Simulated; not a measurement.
# Ag4Al4O8, r2SCAN: a self-consistent calculation at fixed positions

Program: an electronic-structure code (development build), plane waves with its own PAW datasets. The cell is a known structure type with other elements put in, at an estimated volume. It was generated, and needn't be a real material.

## Input

Lengths are in Å, energies in eV and positions fractional. Keys for the starting density, mixing and convergence are left out.

```yaml
crystal:
  lattice:
    - [5.401246, 0.0, 0.0]
    - [0.0, 6.941224, 0.0]
    - [0.0, 0.0, 5.31093]
  atoms:
    - { symbol: Ag, position: [0.4498, 0.1246, 0.4947] }
    - { symbol: Ag, position: [0.5502, 0.8754, 0.9947] }
    - { symbol: Ag, position: [0.0502, 0.6246, 0.9947] }
    - { symbol: Ag, position: [0.9498, 0.3754, 0.4947] }
    - { symbol: Al, position: [0.0615, 0.1242, 0.996] }
    - { symbol: Al, position: [0.9385, 0.8758, 0.496] }
    - { symbol: Al, position: [0.4385, 0.6242, 0.496] }
    - { symbol: Al, position: [0.5615, 0.3758, 0.996] }
    - { symbol: O, position: [0.3782, 0.1733, 0.9261] }
    - { symbol: O, position: [0.6218, 0.8267, 0.4261] }
    - { symbol: O, position: [0.1218, 0.6733, 0.4261] }
    - { symbol: O, position: [0.8782, 0.3267, 0.9261] }
    - { symbol: O, position: [0.0423, 0.0833, 0.3317] }
    - { symbol: O, position: [0.9577, 0.9167, 0.8317] }
    - { symbol: O, position: [0.4577, 0.5833, 0.8317] }
    - { symbol: O, position: [0.5423, 0.4167, 0.3317] }
kpoints:
  mp_grid: { grid: [4, 3, 4], shift: [0.5, 0.5, 0.0] }
magnetization:
  spin_polarized: false
scf:
  occupations: { method: gaussian, width: 0.0108 }
  lower_state_search: "off"
hamiltonian:
  pseudopotentials: { kind: paw }
  xc: r2scan
basis:
  ecutwfc: 500
```

## Result

- Free energy: -37138.4857 eV per cell, -2321.1554 eV per atom (its zero depends on the PAW datasets)
- Energy extrapolated to zero smearing: -37138.4857 eV per cell
- Valence electrons: 136
- k-points at the start of the run: 12
- Spin: not polarised

Electrons near each atom are the smooth valence density's integral over a sphere (radii in Å: Ag 1.40, Al 1.40, O 0.95). The spheres may overlap, only waves up to 11 Å⁻¹ are summed, and the values aren't ionic charges.

| Atom | Electrons |
|---|---|
| Ag 1 | 18.02 |
| Ag 2 | 18.02 |
| Ag 3 | 18.02 |
| Ag 4 | 18.02 |
| Al 5 | 4.18 |
| Al 6 | 4.18 |
| Al 7 | 4.18 |
| Al 8 | 4.18 |
| O 9 | 5.85 |
| O 10 | 5.85 |
| O 11 | 5.85 |
| O 12 | 5.85 |
| O 13 | 5.83 |
| O 14 | 5.83 |
| O 15 | 5.83 |
| O 16 | 5.83 |

Long-wave Fourier components of the smooth valence density, as its integral over the cell times exp(-iG·r), in electrons:

| h k l | d, Å | Re | Im |
|---|---|---|---|
| 1 1 0 | 4.263 | -27.5 | 0.00 |
| 1 -1 0 | 4.263 | -27.5 | 0.00 |
| 0 1 1 | 4.218 | -2.18 | 28.2 |
| 0 1 -1 | 4.218 | 2.18 | 28.2 |
| 0 2 0 | 3.471 | -1.06 | 0.00 |
| 1 1 1 | 3.324 | -1.48 | 7.84 |
| 1 1 -1 | 3.324 | 1.48 | 7.84 |
| 1 -1 1 | 3.324 | -1.48 | 7.84 |
| 1 -1 -1 | 3.324 | 1.48 | 7.84 |
| 1 2 0 | 2.920 | -30.3 | 0.00 |
| 1 -2 0 | 2.920 | 30.3 | 0.00 |
| 2 0 0 | 2.701 | 53.8 | 0.00 |
| 0 0 2 | 2.655 | 48.3 | 30.8 |
| 1 2 1 | 2.559 | -14.7 | -28.0 |

This state isn't known to be the ground state.
